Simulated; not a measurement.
# Cs2Na2Au2Te6, PBE with spin-orbit coupling: a self-consistent calculation at fixed positions

Program: an electronic-structure code (development build), plane waves with its own PAW datasets. The cell is a known structure type with other elements put in, at an estimated volume. It was generated, and needn't be a real material.

## Input

Lengths are in Å, energies in eV and positions fractional. Keys for the starting density, mixing and convergence are left out.

```yaml
crystal:
  lattice:
    - [4.341258, 0.0, 0.0]
    - [2.170629, -8.215763, 0.0]
    - [0.0, 0.0, -11.500632]
  atoms:
    - { symbol: Cs, position: [0.7438, 0.5124, 0.75] }
    - { symbol: Cs, position: [0.2562, 0.4876, 0.25] }
    - { symbol: Na, position: [0.0, 0.0, 0.0] }
    - { symbol: Na, position: [0.0, 0.0, 0.5] }
    - { symbol: Au, position: [0.46004, 0.07992, 0.75] }
    - { symbol: Au, position: [0.53996, 0.92008, 0.25] }
    - { symbol: Te, position: [0.37618, 0.24764, 0.94159] }
    - { symbol: Te, position: [0.62382, 0.75236, 0.44159] }
    - { symbol: Te, position: [0.62382, 0.75236, 0.05841] }
    - { symbol: Te, position: [0.37618, 0.24764, 0.55841] }
    - { symbol: Te, position: [0.05888, 0.88224, 0.75] }
    - { symbol: Te, position: [0.94112, 0.11776, 0.25] }
kpoints:
  mp_grid: { grid: [4, 3, 2], shift: [0.0, 0.0, 0.0] }
magnetization:
  noncollinear: true
  spin_orbit: true
scf:
  occupations: { method: fermi_dirac }
hamiltonian:
  pseudopotentials: { kind: paw_fr }
  xc: pbe
basis:
  ecutwfc: 420
```

## Result

- Free energy: -82596.8311 eV per cell, -6883.0693 eV per atom (its zero depends on the PAW datasets)
- Energy extrapolated to zero smearing: -82596.6455 eV per cell
- Valence electrons: 170
- k-points at the start of the run: 14
- Spin: spinor wavefunctions, with every site's spin moment under 0.01 μB

Electrons near each atom are the smooth valence density's integral over a sphere (radii in Å: Cs 1.40, Na 1.40, Au 1.40, Te 1.40). The spheres may overlap, only waves up to 11 Å⁻¹ are summed, and the values aren't ionic charges.

| Atom | Electrons |
|---|---|
| Cs 1 | 6.69 |
| Cs 2 | 6.69 |
| Na 3 | 8.36 |
| Na 4 | 8.36 |
| Au 5 | 17.93 |
| Au 6 | 17.93 |
| Te 7 | 14.10 |
| Te 8 | 14.10 |
| Te 9 | 14.10 |
| Te 10 | 14.10 |
| Te 11 | 14.11 |
| Te 12 | 14.11 |

Long-wave Fourier components of the smooth valence density, as its integral over the cell times exp(-iG·r), in electrons:

| h k l | d, Å | Re | Im |
|---|---|---|---|
| 0 1 0 | 8.216 | 55.6 | 0.00 |
| 0 1 1 | 6.685 | 16.7 | 0.00 |
| 0 1 -1 | 6.685 | -16.7 | 0.00 |
| 0 0 2 | 5.750 | -16.3 | 0.00 |
| 0 1 2 | 4.711 | -18.6 | 0.00 |
| 0 1 -2 | 4.711 | -18.6 | 0.00 |
| 1 0 0 | 4.197 | -25.4 | 0.00 |
| 1 1 0 | 4.197 | -25.4 | 0.00 |
| 0 2 0 | 4.108 | -5.14 | 0.00 |
| 1 0 1 | 3.943 | 17.7 | 0.00 |
| 1 0 -1 | 3.943 | -17.7 | 0.00 |
| 1 1 1 | 3.943 | -17.7 | 0.00 |
| 1 1 -1 | 3.943 | 17.7 | 0.00 |
| 0 2 1 | 3.869 | 2.79 | 0.00 |

This state isn't known to be the ground state.
